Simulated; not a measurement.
# Ag2Mg2As6Zr4, a composed functional: a self-consistent calculation at fixed positions

Program: an electronic-structure code (development build), plane waves with its own PAW datasets. The cell is a stack of two films. It was generated, and needn't be a real material.

## Input

Lengths are in Å, energies in eV and positions fractional. Keys for the starting density, mixing and convergence are left out.

```yaml
crystal:
  lattice:
    - [4.151691, -0.127028, -0.12131]
    - [1.965836, 3.37279, -0.14812]
    - [-0.593471, -0.494093, 19.533144]
  atoms:
    - { symbol: Ag, position: [0.194367, 0.864296, 0.102854] }
    - { symbol: Ag, position: [0.571179, 0.192968, 0.310371] }
    - { symbol: Mg, position: [0.857293, 0.468254, 0.045738] }
    - { symbol: Mg, position: [0.215436, 0.821803, 0.254524] }
    - { symbol: As, position: [0.542467, 0.178359, 0.15176] }
    - { symbol: As, position: [0.84498, 0.52764, 0.364986] }
    - { symbol: Zr, position: [0.656402, 0.43417, 0.594779] }
    - { symbol: Zr, position: [0.987591, 0.787488, 0.87813] }
    - { symbol: Zr, position: [0.59106, 0.469581, 0.73493] }
    - { symbol: Zr, position: [0.000698, 0.774332, 0.472716] }
    - { symbol: As, position: [0.319276, 0.086813, 0.529703] }
    - { symbol: As, position: [0.358338, 0.013908, 0.808477] }
    - { symbol: As, position: [0.984599, 0.725902, 0.668526] }
    - { symbol: As, position: [0.620132, 0.446382, 0.942655] }
kpoints:
  mp_grid: { grid: [5, 5, 1], shift: [0.5, 0.0, 0.5] }
magnetization:
  spin_polarized: false
scf:
  occupations: { method: fermi_dirac }
  lower_state_search: "off"
hamiltonian:
  pseudopotentials: { kind: paw }
  xc: { exchange: b88, correlation: pbe }
basis:
  ecutwfc: 420
```

## Result

- Free energy: -65065.6890 eV per cell, -4647.5492 eV per atom (its zero depends on the PAW datasets)
- Energy extrapolated to zero smearing: -65065.5698 eV per cell
- Valence electrons: 196
- k-points at the start of the run: 13
- Spin: not polarised

Electrons near each atom are the smooth valence density's integral over a sphere (radii in Å: Ag 1.40, Mg 1.40, As 1.40, Zr 1.40). The spheres may overlap, only waves up to 11 Å⁻¹ are summed, and the values aren't ionic charges.

| Atom | Electrons |
|---|---|
| Ag 1 | 18.40 |
| Ag 2 | 18.42 |
| Mg 3 | 9.34 |
| Mg 4 | 9.00 |
| As 5 | 14.16 |
| As 6 | 14.39 |
| Zr 7 | 10.34 |
| Zr 8 | 10.13 |
| Zr 9 | 10.40 |
| Zr 10 | 10.28 |
| As 11 | 14.67 |
| As 12 | 14.58 |
| As 13 | 14.47 |
| As 14 | 14.41 |

Long-wave Fourier components of the smooth valence density, as its integral over the cell times exp(-iG·r), in electrons:

| h k l | d, Å | Re | Im |
|---|---|---|---|
| 0 0 1 | 19.487 | -0.57 | -5.45 |
| 0 0 2 | 9.743 | -6.09 | -4.92 |
| 0 0 3 | 6.496 | 0.20 | -2.75 |
| 0 0 4 | 4.872 | -16.9 | -22.3 |
| 0 0 5 | 3.897 | -34.4 | 18.0 |
| 1 0 0 | 3.650 | -10.8 | 3.95 |
| 1 0 -1 | 3.605 | -6.59 | -7.45 |
| 1 0 1 | 3.571 | -6.28 | 2.21 |
| 1 0 -2 | 3.448 | 31.2 | 6.25 |
| 1 1 0 | 3.446 | 13.3 | 2.53 |
| 1 1 -1 | 3.440 | 10.6 | -3.49 |
| 0 1 0 | 3.428 | 1.57 | 4.64 |
| 0 1 -1 | 3.407 | 12.9 | 10.8 |
| 1 0 2 | 3.389 | -0.29 | -0.46 |

This state isn't known to be the ground state.
